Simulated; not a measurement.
# Mg8Dy4, PBE: a self-consistent calculation at fixed positions

Program: an electronic-structure code (development build), plane waves with its own PAW datasets. The cell is a known structure type with other elements put in, then strained and with its atoms displaced. It was generated, and needn't be a real material.

## Input

Lengths are in Å, energies in eV and positions fractional. Keys for the starting density, mixing and convergence are left out.

```yaml
crystal:
  lattice:
    - [6.56807, 0.115229, 0.150429]
    - [-3.184244, 5.491119, -0.019308]
    - [0.243727, 0.104593, 10.400083]
  atoms:
    - { symbol: Mg, position: [0.868363, 0.704079, 0.242171] }
    - { symbol: Mg, position: [0.182736, 0.833464, 0.716162] }
    - { symbol: Mg, position: [0.368602, 0.131196, 0.232603] }
    - { symbol: Mg, position: [0.164331, 0.335579, 0.725229] }
    - { symbol: Mg, position: [0.812119, 0.147242, 0.23563] }
    - { symbol: Mg, position: [0.688539, 0.804509, 0.771269] }
    - { symbol: Dy, position: [0.285606, 0.662784, 0.021505] }
    - { symbol: Dy, position: [0.655078, 0.323306, 0.579741] }
    - { symbol: Dy, position: [0.261175, 0.701757, 0.454687] }
    - { symbol: Dy, position: [0.618935, 0.309717, 0.938759] }
    - { symbol: Mg, position: [0.043881, 0.028283, 0.983841] }
    - { symbol: Mg, position: [0.009864, 0.033678, 0.464489] }
kpoints:
  mp_grid: { grid: [3, 3, 2], shift: [0.5, 0.0, 0.0] }
magnetization:
  spin_polarized: false
scf:
  occupations: { method: fermi_dirac }
  lower_state_search: "off"
hamiltonian:
  pseudopotentials: { kind: paw }
  xc: pbe
basis:
  ecutwfc: 420
```

## Result

- Free energy: -57797.3472 eV per cell, -4816.4456 eV per atom (its zero depends on the PAW datasets)
- Energy extrapolated to zero smearing: -57795.6417 eV per cell
- Valence electrons: 160
- k-points at the start of the run: 10
- Spin: not polarised

Electrons near each atom are the smooth valence density's integral over a sphere (radii in Å: Mg 1.40, Dy 1.40). The spheres may overlap, only waves up to 11 Å⁻¹ are summed, and the values aren't ionic charges.

| Atom | Electrons |
|---|---|
| Mg 1 | 8.82 |
| Mg 2 | 8.90 |
| Mg 3 | 8.85 |
| Mg 4 | 8.82 |
| Mg 5 | 8.82 |
| Mg 6 | 8.80 |
| Dy 7 | 17.78 |
| Dy 8 | 17.78 |
| Dy 9 | 17.82 |
| Dy 10 | 17.79 |
| Mg 11 | 8.85 |
| Mg 12 | 8.84 |

Long-wave Fourier components of the smooth valence density, as its integral over the cell times exp(-iG·r), in electrons:

| h k l | d, Å | Re | Im |
|---|---|---|---|
| 0 0 1 | 10.390 | 1.88 | 6.92 |
| 1 0 0 | 5.734 | -1.64 | -10.3 |
| 1 -1 0 | 5.562 | -18.8 | -14.5 |
| 0 1 0 | 5.545 | 1.22 | -0.42 |
| 0 0 2 | 5.195 | 17.2 | -0.67 |
| 1 0 1 | 5.130 | -10.2 | -7.28 |
| 1 -1 1 | 4.965 | 7.37 | 5.82 |
| 0 1 1 | 4.931 | 4.37 | -12.4 |
| 1 0 -1 | 4.918 | -5.33 | 8.54 |
| 0 1 -1 | 4.854 | -7.47 | 7.56 |
| 1 -1 -1 | 4.845 | 4.57 | -1.17 |
| 1 0 2 | 3.949 | -7.03 | -15.1 |
| 1 -1 2 | 3.853 | -25.2 | 5.14 |
| 0 1 2 | 3.828 | -21.3 | 6.35 |

This state isn't known to be the ground state.
